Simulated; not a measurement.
# Ge4Pb4La2, a composed functional +U: a self-consistent calculation at fixed positions

Program: an electronic-structure code (development build), plane waves with its own PAW datasets. The cell is a known structure type with other elements put in, then strained and with its atoms displaced. It was generated, and needn't be a real material.

## Input

Lengths are in Å, energies in eV and positions fractional. Keys for the starting density, mixing and convergence are left out.

```yaml
crystal:
  lattice:
    - [-0.01229, 4.689521, -0.072735]
    - [4.675449, -0.012559, -0.002074]
    - [2.33673, 2.523057, -11.643716]
  atoms:
    - { symbol: Ge, position: [0.579402, 0.37635, 0.279229] }
    - { symbol: Ge, position: [0.385691, 0.673494, 0.690358] }
    - { symbol: Pb, position: [0.97745, 0.705006, 0.587918] }
    - { symbol: Pb, position: [0.059073, 0.317394, 0.424674] }
    - { symbol: Pb, position: [0.451675, 0.241049, 0.583102] }
    - { symbol: Pb, position: [0.555615, 0.828276, 0.421785] }
    - { symbol: La, position: [0.180388, 0.971527, 0.173613] }
    - { symbol: La, position: [0.851287, 0.031927, 0.836077] }
    - { symbol: Ge, position: [0.7117, 0.47394, 0.102491] }
    - { symbol: Ge, position: [0.254712, 0.524728, 0.941226] }
kpoints:
  mp_grid: { grid: [4, 4, 2], shift: [0.5, 0.5, 0.5] }
magnetization:
  spin_polarized: false
scf:
  occupations: { method: fermi_dirac }
  lower_state_search: "off"
hamiltonian:
  pseudopotentials: { kind: paw }
  xc: { exchange: r2scan, correlation: pbesol }
  hubbard:
    projectors: all-electron-ortho-atomic
    sites: [{ species: La, l: d, u_eff: 5.52 }]
basis:
  ecutwfc: 500
```

## Result

- Free energy: -77514.1566 eV per cell, -7751.4157 eV per atom (its zero depends on the PAW datasets)
- Energy extrapolated to zero smearing: -77514.0519 eV per cell
- Valence electrons: 134
- k-points at the start of the run: 16
- Spin: not polarised

Electrons near each atom are the smooth valence density's integral over a sphere (radii in Å: Ge 1.40, Pb 1.40, La 1.40). The spheres may overlap, only waves up to 11 Å⁻¹ are summed, and the values aren't ionic charges.

| Atom | Electrons |
|---|---|
| Ge 1 | 13.49 |
| Ge 2 | 13.26 |
| Pb 3 | 12.38 |
| Pb 4 | 12.30 |
| Pb 5 | 12.37 |
| Pb 6 | 12.27 |
| La 7 | 8.00 |
| La 8 | 7.98 |
| Ge 9 | 13.32 |
| Ge 10 | 12.82 |

Eigenvalues of the Hubbard occupation matrices (for one spin):

- La 7 5d: 0.08 0.12 0.13 0.14 0.16
- La 8 5d: 0.07 0.10 0.12 0.12 0.15

Long-wave Fourier components of the smooth valence density, as its integral over the cell times exp(-iG·r), in electrons:

| h k l | d, Å | Re | Im |
|---|---|---|---|
| 0 0 1 | 11.602 | -20.5 | -3.01 |
| 0 0 2 | 5.801 | 8.01 | -8.43 |
| 1 0 1 | 4.623 | 20.5 | 6.56 |
| 0 1 1 | 4.584 | -26.5 | 2.72 |
| 0 1 0 | 4.582 | -25.9 | 1.26 |
| 1 0 0 | 4.567 | -15.4 | -5.03 |
| 1 0 2 | 4.066 | 12.9 | -0.25 |
| 0 1 2 | 4.003 | 1.82 | 6.32 |
| 0 1 -1 | 3.999 | 7.94 | -5.38 |
| 1 0 -1 | 3.954 | -9.89 | -3.32 |
| 0 0 3 | 3.867 | 4.24 | 5.32 |
| 1 0 3 | 3.351 | -2.30 | -12.6 |
| 1 -1 0 | 3.319 | 2.53 | -0.04 |
| 1 1 1 | 3.302 | -3.30 | -0.21 |

This state isn't known to be the ground state.
